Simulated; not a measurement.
# Pb2Br2F2, a composed functional: a self-consistent calculation at fixed positions

Program: an electronic-structure code (development build), plane waves with its own PAW datasets. The cell is strained, with displaced atoms. It was generated, and needn't be a real material.

## Input

Lengths are in Å, energies in eV and positions fractional. Keys for the starting density, mixing and convergence are left out.

```yaml
crystal:
  lattice:
    - [4.193871, -0.001384, -0.004031]
    - [-0.001384, 4.233671, -0.010297]
    - [-0.00732, -0.018697, 7.657745]
  atoms:
    - { symbol: Pb, position: [0.001496, 0.500732, 0.191971] }
    - { symbol: Pb, position: [0.486846, 0.001798, 0.789562] }
    - { symbol: Br, position: [0.012211, 0.462997, 0.684666] }
    - { symbol: Br, position: [0.512888, 0.951462, 0.330355] }
    - { symbol: F, position: [0.468508, 0.512105, 0.987761] }
    - { symbol: F, position: [0.994751, 0.960537, 0.982886] }
kpoints:
  mp_grid: { grid: [4, 4, 3], shift: [0.0, 0.0, 0.0] }
magnetization:
  spin_polarized: false
scf:
  occupations: { method: methfessel_paxton, width: 0.0532 }
  lower_state_search: "off"
hamiltonian:
  pseudopotentials: { kind: paw }
  xc: { exchange: r2scan, correlation: pbesol }
basis:
  ecutwfc: 500
```

## Result

- Free energy: -31096.8213 eV per cell, -5182.8035 eV per atom (its zero depends on the PAW datasets)
- Energy extrapolated to zero smearing: -31096.8213 eV per cell
- Valence electrons: 56
- k-points at the start of the run: 26
- Spin: not polarised

Electrons near each atom are the smooth valence density's integral over a sphere (radii in Å: Pb 1.40, Br 1.40, F 0.96). The spheres may overlap, only waves up to 11 Å⁻¹ are summed, and the values aren't ionic charges.

| Atom | Electrons |
|---|---|
| Pb 1 | 11.70 |
| Pb 2 | 11.73 |
| Br 3 | 6.17 |
| Br 4 | 6.13 |
| F 5 | 6.72 |
| F 6 | 6.71 |

Long-wave Fourier components of the smooth valence density, as its integral over the cell times exp(-iG·r), in electrons:

| h k l | d, Å | Re | Im |
|---|---|---|---|
| 0 0 1 | 7.658 | 15.5 | 1.97 |
| 0 1 0 | 4.234 | -0.27 | 2.27 |
| 1 0 0 | 4.194 | 0.15 | -1.88 |
| 0 0 2 | 3.829 | -7.79 | 0.98 |
| 0 1 -1 | 3.713 | -3.26 | -8.50 |
| 0 1 1 | 3.697 | 0.37 | 11.9 |
| 1 0 -1 | 3.681 | 0.14 | 8.33 |
| 1 0 1 | 3.675 | 2.66 | -10.8 |
| 1 -1 0 | 2.981 | -9.42 | 1.67 |
| 1 1 0 | 2.978 | -9.59 | 0.66 |
| 0 1 -2 | 2.847 | 0.68 | -10.5 |
| 0 1 2 | 2.833 | -2.17 | 13.9 |
| 1 0 -2 | 2.830 | 0.56 | 11.4 |
| 1 0 2 | 2.825 | 0.60 | -11.9 |

This state isn't known to be the ground state.
